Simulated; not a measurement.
# Te7VAs2K, PBE: a self-consistent calculation at fixed positions

Program: an electronic-structure code (development build), plane waves with its own PAW datasets. The cell is a slab in vacuum. It was generated, and needn't be a real material.

## Input

Lengths are in Å, energies in eV and positions fractional. Keys for the starting density, mixing and convergence are left out.

```yaml
crystal:
  lattice:
    - [7.17676, 0.0, 0.0]
    - [-0.096773, 10.722943, 0.0]
    - [0.0, 0.0, 17.735638]
  atoms:
    - { symbol: Te, position: [0.567392, 0.285169, 0.22052] }
    - { symbol: Te, position: [0.317764, 0.305989, 0.028926] }
    - { symbol: Te, position: [0.954006, 0.776889, 0.122288] }
    - { symbol: Te, position: [0.464047, 0.622885, 0.125032] }
    - { symbol: Te, position: [0.055626, 0.109306, 0.189125] }
    - { symbol: Te, position: [0.513518, 0.9977, 0.105524] }
    - { symbol: Te, position: [0.778753, 0.384569, 0.037695] }
    - { symbol: V, position: [0.411379, 0.046645, 0.251337] }
    - { symbol: As, position: [0.605585, 0.831029, 0.076886] }
    - { symbol: As, position: [0.934267, 0.928375, 0.231448] }
    - { symbol: K, position: [0.030726, 0.493287, 0.226031] }
kpoints:
  mp_grid: { grid: [3, 2, 1], shift: [0.0, 0.0, 0.0] }
magnetization:
  spin_polarized: false
scf:
  occupations: { method: fermi_dirac }
  lower_state_search: "off"
hamiltonian:
  pseudopotentials: { kind: paw }
  xc: pbe
basis:
  ecutwfc: 420
```

## Result

- Free energy: -63012.6393 eV per cell, -5728.4218 eV per atom (its zero depends on the PAW datasets)
- Energy extrapolated to zero smearing: -63012.3974 eV per cell
- Valence electrons: 164
- k-points at the start of the run: 4
- Spin: not polarised

Electrons near each atom are the smooth valence density's integral over a sphere (radii in Å: Te 1.40, V 1.40, As 1.40, K 1.40). The spheres may overlap, only waves up to 11 Å⁻¹ are summed, and the values aren't ionic charges.

| Atom | Electrons |
|---|---|
| Te 1 | 13.93 |
| Te 2 | 13.83 |
| Te 3 | 14.10 |
| Te 4 | 13.98 |
| Te 5 | 14.23 |
| Te 6 | 14.66 |
| Te 7 | 13.82 |
| V 8 | 11.67 |
| As 9 | 14.78 |
| As 10 | 14.22 |
| K 11 | 7.78 |

Long-wave Fourier components of the smooth valence density, as its integral over the cell times exp(-iG·r), in electrons:

| h k l | d, Å | Re | Im |
|---|---|---|---|
| 0 0 1 | 17.736 | 90.5 | -111 |
| 0 1 0 | 10.723 | 22.1 | -8.24 |
| 0 1 1 | 9.176 | -2.25 | -26.7 |
| 0 1 -1 | 9.176 | 2.27 | 27.0 |
| 0 0 2 | 8.868 | -19.0 | -89.2 |
| 1 0 0 | 7.176 | -18.0 | 10.5 |
| 0 1 2 | 6.834 | -12.6 | -7.87 |
| 0 1 -2 | 6.834 | -42.6 | 15.6 |
| 1 0 1 | 6.652 | -13.3 | 14.3 |
| 1 0 -1 | 6.652 | -23.9 | 4.68 |
| 1 -1 0 | 5.989 | 14.0 | -12.0 |
| 1 1 0 | 5.939 | -12.4 | 7.80 |
| 0 0 3 | 5.912 | -28.2 | -13.6 |
| 1 -1 1 | 5.674 | -3.55 | -7.84 |

This state isn't known to be the ground state.
